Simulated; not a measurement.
# Sr2Ti2O6, PBE +U: a self-consistent calculation at fixed positions

Program: an electronic-structure code (development build), plane waves with its own PAW datasets. The cell matches entry 7212245 of the Crystallography Open Database, at 1.017 times its volume per atom.

## Input

Lengths are in Å, energies in eV and positions fractional. Keys for the starting density, mixing and convergence are left out.

```yaml
crystal:
  lattice:
    - [3.92643664, 0.0, 0.0]
    - [0.0, 7.85287329, 0.0]
    - [0.0, 0.0, 3.92643664]
  atoms:
    - { symbol: Sr, position: [0.0, 0.0, 0.0] }
    - { symbol: Sr, position: [0.0, 0.5, 0.0] }
    - { symbol: Ti, position: [0.5, 0.25, 0.5] }
    - { symbol: Ti, position: [0.5, 0.75, 0.5] }
    - { symbol: O, position: [0.0, 0.25, 0.5] }
    - { symbol: O, position: [0.0, 0.75, 0.5] }
    - { symbol: O, position: [0.5, 0.0, 0.5] }
    - { symbol: O, position: [0.5, 0.5, 0.5] }
    - { symbol: O, position: [0.5, 0.25, 0.0] }
    - { symbol: O, position: [0.5, 0.75, 0.0] }
kpoints:
  mp_grid: { grid: [5, 3, 5], shift: [0.0, 0.5, 0.0] }
magnetization:
  spin_polarized: true
scf:
  occupations: { method: fermi_dirac }
hamiltonian:
  pseudopotentials: { kind: paw }
  xc: pbe
  hubbard:
    projectors: all-electron-ortho-atomic
    sites: [{ species: Ti, l: d, u_eff: 5.2 }]
basis:
  ecutwfc: 420
```

## Result

- Free energy: -15499.9882 eV per cell, -1549.9988 eV per atom (its zero depends on the PAW datasets)
- Energy extrapolated to zero smearing: -15499.9882 eV per cell
- Valence electrons: 80
- k-points at the start of the run: 12
- Spin: collinear, with every site's spin moment under 0.01 μB

Electrons near each atom are the smooth valence density's integral over a sphere (radii in Å: Sr 1.40, Ti 1.40, O 0.95). The spheres may overlap, only waves up to 11 Å⁻¹ are summed, and the values aren't ionic charges.

| Atom | Electrons |
|---|---|
| Sr 1 | 8.05 |
| Sr 2 | 8.05 |
| Ti 3 | 11.85 |
| Ti 4 | 11.85 |
| O 5 | 5.76 |
| O 6 | 5.76 |
| O 7 | 5.76 |
| O 8 | 5.76 |
| O 9 | 5.76 |
| O 10 | 5.76 |

Long-wave Fourier components of the smooth valence density, as its integral over the cell times exp(-iG·r), in electrons:

| h k l | d, Å | Re | Im |
|---|---|---|---|
| 0 2 0 | 3.926 | -15.1 | 0.00 |
| 0 0 1 | 3.926 | -15.1 | 0.00 |
| 1 0 0 | 3.926 | -15.1 | 0.00 |
| 0 2 1 | 2.776 | 13.0 | 0.00 |
| 0 2 -1 | 2.776 | 13.0 | 0.00 |
| 1 2 0 | 2.776 | 13.0 | 0.00 |
| 1 -2 0 | 2.776 | 13.0 | 0.00 |
| 1 0 1 | 2.776 | 13.0 | 0.00 |
| 1 0 -1 | 2.776 | 13.0 | 0.00 |
| 1 2 1 | 2.267 | 16.6 | 0.00 |
| 1 2 -1 | 2.267 | 16.6 | 0.00 |
| 1 -2 1 | 2.267 | 16.6 | 0.00 |
| 1 -2 -1 | 2.267 | 16.6 | 0.00 |
| 0 4 0 | 1.963 | 31.5 | 0.00 |

This state isn't known to be the ground state.
